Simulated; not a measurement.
# Mn8Ti4, PBEsol: a self-consistent calculation at fixed positions

Program: an electronic-structure code (development build), plane waves with its own PAW datasets. The cell matches entry 1523640 of the Crystallography Open Database, at 0.962 times its volume per atom.

## Input

Lengths are in Å, energies in eV and positions fractional. Keys for the starting density, mixing and convergence are left out.

```yaml
crystal:
  lattice:
    - [4.75843368, 0.0, 0.0]
    - [-2.37921684, 4.12092204, 0.0]
    - [0.0, 0.0, 7.81390096]
  atoms:
    - { symbol: Mn, position: [0.827, 0.654, 0.25] }
    - { symbol: Mn, position: [0.173, 0.827, 0.75] }
    - { symbol: Mn, position: [0.346, 0.173, 0.25] }
    - { symbol: Mn, position: [0.173, 0.346, 0.75] }
    - { symbol: Mn, position: [0.827, 0.173, 0.25] }
    - { symbol: Mn, position: [0.654, 0.827, 0.75] }
    - { symbol: Mn, position: [0.0, 0.0, 0.0] }
    - { symbol: Mn, position: [0.0, 0.0, 0.5] }
    - { symbol: Ti, position: [0.3333, 0.6667, 0.435] }
    - { symbol: Ti, position: [0.6666, 0.3333, 0.935] }
    - { symbol: Ti, position: [0.3333, 0.6667, 0.065] }
    - { symbol: Ti, position: [0.6667, 0.3334, 0.565] }
kpoints:
  mp_grid: { grid: [5, 5, 3], shift: [0.0, 0.0, 0.0] }
magnetization:
  spin_polarized: false
scf:
  occupations: { method: fermi_dirac, width: 0.1279 }
  lower_state_search: "off"
hamiltonian:
  pseudopotentials: { kind: paw }
  xc: pbesol
basis:
  ecutwfc: 420
```

## Result

- Free energy: -40849.7131 eV per cell, -3404.1428 eV per atom (its zero depends on the PAW datasets)
- Energy extrapolated to zero smearing: -40849.2685 eV per cell
- Valence electrons: 168
- k-points at the start of the run: 24
- Spin: not polarised

Electrons near each atom are the smooth valence density's integral over a sphere (radii in Å: Mn 1.40, Ti 1.40). The spheres may overlap, only waves up to 11 Å⁻¹ are summed, and the values aren't ionic charges.

| Atom | Electrons |
|---|---|
| Mn 1 | 15.19 |
| Mn 2 | 15.19 |
| Mn 3 | 15.19 |
| Mn 4 | 15.19 |
| Mn 5 | 15.19 |
| Mn 6 | 15.19 |
| Mn 7 | 15.09 |
| Mn 8 | 15.09 |
| Ti 9 | 11.03 |
| Ti 10 | 11.03 |
| Ti 11 | 11.03 |
| Ti 12 | 11.03 |

Long-wave Fourier components of the smooth valence density, as its integral over the cell times exp(-iG·r), in electrons:

| h k l | d, Å | Re | Im |
|---|---|---|---|
| 1 -1 0 | 4.121 | 15.3 | -0.01 |
| 1 0 0 | 4.121 | 15.3 | 0.00 |
| 0 1 0 | 4.121 | 15.3 | 0.00 |
| 0 0 2 | 3.907 | -23.9 | 0.00 |
| 1 -1 1 | 3.645 | -10.4 | 0.00 |
| 1 -1 -1 | 3.645 | 10.4 | 0.00 |
| 1 0 1 | 3.645 | 10.4 | 0.00 |
| 1 0 -1 | 3.645 | -10.4 | 0.00 |
| 0 1 1 | 3.645 | -10.4 | 0.00 |
| 0 1 -1 | 3.645 | 10.4 | 0.00 |
| 1 -1 2 | 2.835 | 3.34 | 0.00 |
| 1 -1 -2 | 2.835 | 3.34 | 0.00 |
| 0 1 2 | 2.835 | 3.35 | 0.00 |
| 0 1 -2 | 2.835 | 3.34 | 0.00 |

This state isn't known to be the ground state.
